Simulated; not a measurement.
# PbGeS4Li, PBE: a self-consistent calculation at fixed positions

Program: an electronic-structure code (development build), plane waves with its own PAW datasets. The cell is a crystal's, with a point defect. It was generated, and needn't be a real material.

## Input

Lengths are in Å, energies in eV and positions fractional. Keys for the starting density, mixing and convergence are left out.

```yaml
crystal:
  lattice:
    - [-3.337495, 3.347635, 4.009329]
    - [3.407292, -3.299755, 4.02775]
    - [3.301189, 3.263449, -3.969087]
  atoms:
    - { symbol: Pb, position: [0.985957, 0.986801, 0.972663] }
    - { symbol: Ge, position: [0.493808, 0.506286, 0.001567] }
    - { symbol: S, position: [0.497226, 0.499057, 0.623086] }
    - { symbol: S, position: [0.543105, 0.1409, 0.012095] }
    - { symbol: S, position: [0.870018, 0.863923, 0.396577] }
    - { symbol: S, position: [0.121611, 0.515347, 0.977135] }
    - { symbol: Li, position: [0.759726, 0.250996, 0.506324] }
kpoints:
  mp_grid: { grid: [4, 4, 4], shift: [0.5, 0.5, 0.0] }
magnetization:
  spin_polarized: false
scf:
  occupations: { method: fermi_dirac }
  lower_state_search: "off"
hamiltonian:
  pseudopotentials: { kind: paw }
  xc: pbe
basis:
  ecutwfc: 420
```

## Result

- Free energy: -20017.4282 eV per cell, -2859.6326 eV per atom (its zero depends on the PAW datasets)
- Energy extrapolated to zero smearing: -20017.3451 eV per cell
- Valence electrons: 55
- k-points at the start of the run: 32
- Spin: not polarised

Electrons near each atom are the smooth valence density's integral over a sphere (radii in Å: Pb 1.40, Ge 1.40, S 1.32, Li 1.40). The spheres may overlap, only waves up to 11 Å⁻¹ are summed, and the values aren't ionic charges.

| Atom | Electrons |
|---|---|
| Pb 1 | 11.73 |
| Ge 2 | 13.06 |
| S 3 | 5.19 |
| S 4 | 5.17 |
| S 5 | 5.19 |
| S 6 | 5.23 |
| Li 7 | 2.83 |

Long-wave Fourier components of the smooth valence density, as its integral over the cell times exp(-iG·r), in electrons:

| h k l | d, Å | Re | Im |
|---|---|---|---|
| 0 1 0 | 5.194 | -4.40 | -0.64 |
| 1 0 0 | 5.136 | -3.51 | 4.11 |
| 1 0 -1 | 5.106 | -4.15 | -4.02 |
| 0 1 -1 | 5.075 | -3.72 | 1.77 |
| 1 -1 0 | 4.734 | 21.3 | 1.16 |
| 0 0 1 | 4.682 | 21.4 | 2.43 |
| 1 1 -1 | 4.018 | 9.66 | 0.75 |
| 1 -1 -1 | 3.354 | 11.1 | -0.46 |
| 1 -1 1 | 3.305 | 10.1 | 2.25 |
| 1 1 0 | 3.081 | 18.7 | 8.56 |
| 0 2 -1 | 3.069 | 18.1 | -8.62 |
| 2 0 -1 | 3.058 | 17.8 | -7.48 |
| 1 1 -2 | 3.018 | 18.8 | 7.22 |
| 1 -2 0 | 2.823 | -1.32 | -8.85 |

This state isn't known to be the ground state.
